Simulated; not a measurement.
# PdCoO2Ni2S2Tl, a composed functional +U: a self-consistent calculation at fixed positions

Program: an electronic-structure code (development build), plane waves with its own PAW datasets. The cell is a stack of two films. It was generated, and needn't be a real material.

## Input

Lengths are in Å, energies in eV and positions fractional. Keys for the starting density, mixing and convergence are left out.

```yaml
crystal:
  lattice:
    - [3.376147, -0.005841, -0.006392]
    - [-1.676916, -6.424932, 0.060301]
    - [-0.014218, -0.066503, 7.452181]
  atoms:
    - { symbol: Pd, position: [0.486568, 0.378962, 0.182883], spin: 1.0 }
    - { symbol: Co, position: [0.750668, 0.918417, 0.059136], spin: 3.0 }
    - { symbol: O, position: [0.623971, 0.71125, 0.224463] }
    - { symbol: O, position: [0.29694, 0.066255, 0.15213] }
    - { symbol: Ni, position: [0.112708, 0.16704, 0.565412], spin: 2.0 }
    - { symbol: Ni, position: [0.682971, 0.251087, 0.862141], spin: 2.0 }
    - { symbol: S, position: [0.231006, 0.451681, 0.792388] }
    - { symbol: S, position: [0.523952, 0.965848, 0.618286] }
    - { symbol: Tl, position: [0.837424, 0.61401, 0.414819] }
kpoints:
  mp_grid: { grid: [6, 3, 3], shift: [0.5, 0.5, 0.5] }
magnetization:
  spin_polarized: true
scf:
  occupations: { method: fermi_dirac }
hamiltonian:
  pseudopotentials: { kind: paw }
  xc: { exchange: r2scan, correlation: pbesol }
  hubbard:
    projectors: all-electron-ortho-atomic
    sites:
      - { species: Ni, l: d, u_eff: 1.72 }
      - { species: Pd, l: d, u_eff: 3.19 }
basis:
  ecutwfc: 500
```

## Result

- Free energy: -38250.8569 eV per cell, -4250.0952 eV per atom (its zero depends on the PAW datasets)
- Energy extrapolated to zero smearing: -38250.8194 eV per cell
- Valence electrons: 108
- k-points at the start of the run: 27
- Spin: collinear
- Total spin moment of the cell: about 2.0 μB

Electrons near each atom are the smooth valence density's integral over a sphere (radii in Å: Pd 1.40, Co 1.39, O 0.95, Ni 1.38, S 1.32, Tl 1.40). The spheres may overlap, only waves up to 11 Å⁻¹ are summed, and the values aren't ionic charges. The spin moments are the program's own, from other spheres that don't overlap.

| Atom | Electrons | Spin moment, μB |
|---|---|---|
| Pd 1 | 17.38 | -0.34 |
| Co 2 | 16.52 | 2.28 |
| O 3 | 5.93 | 0.02 |
| O 4 | 5.62 | 0.15 |
| Ni 5 | 17.48 | -1.41 |
| Ni 6 | 17.60 | 1.23 |
| S 7 | 5.49 | 0.03 |
| S 8 | 5.50 | -0.07 |
| Tl 9 | 11.86 | -0.01 |

Long-wave Fourier components of the smooth valence density, as its integral over the cell times exp(-iG·r), in electrons:

| h k l | d, Å | Re | Im |
|---|---|---|---|
| 0 0 1 | 7.451 | 8.96 | -8.82 |
| 0 1 0 | 6.427 | 5.65 | -24.7 |
| 0 1 1 | 4.910 | 23.1 | 5.93 |
| 0 1 -1 | 4.824 | -13.1 | -10.4 |
| 0 0 2 | 3.726 | 3.38 | -16.3 |
| 1 0 0 | 3.268 | -10.8 | 18.3 |
| 1 -1 0 | 3.263 | 19.8 | -3.24 |
| 0 1 2 | 3.248 | 17.9 | -15.3 |
| 0 2 0 | 3.213 | -8.30 | 1.43 |
| 0 1 -2 | 3.199 | 18.9 | 22.7 |
| 1 -1 -1 | 2.998 | -0.03 | 23.8 |
| 1 0 1 | 2.994 | -17.4 | 30.6 |
| 1 0 -1 | 2.992 | -22.6 | 7.72 |
| 1 -1 1 | 2.980 | -16.3 | -17.6 |

This state isn't known to be the ground state.
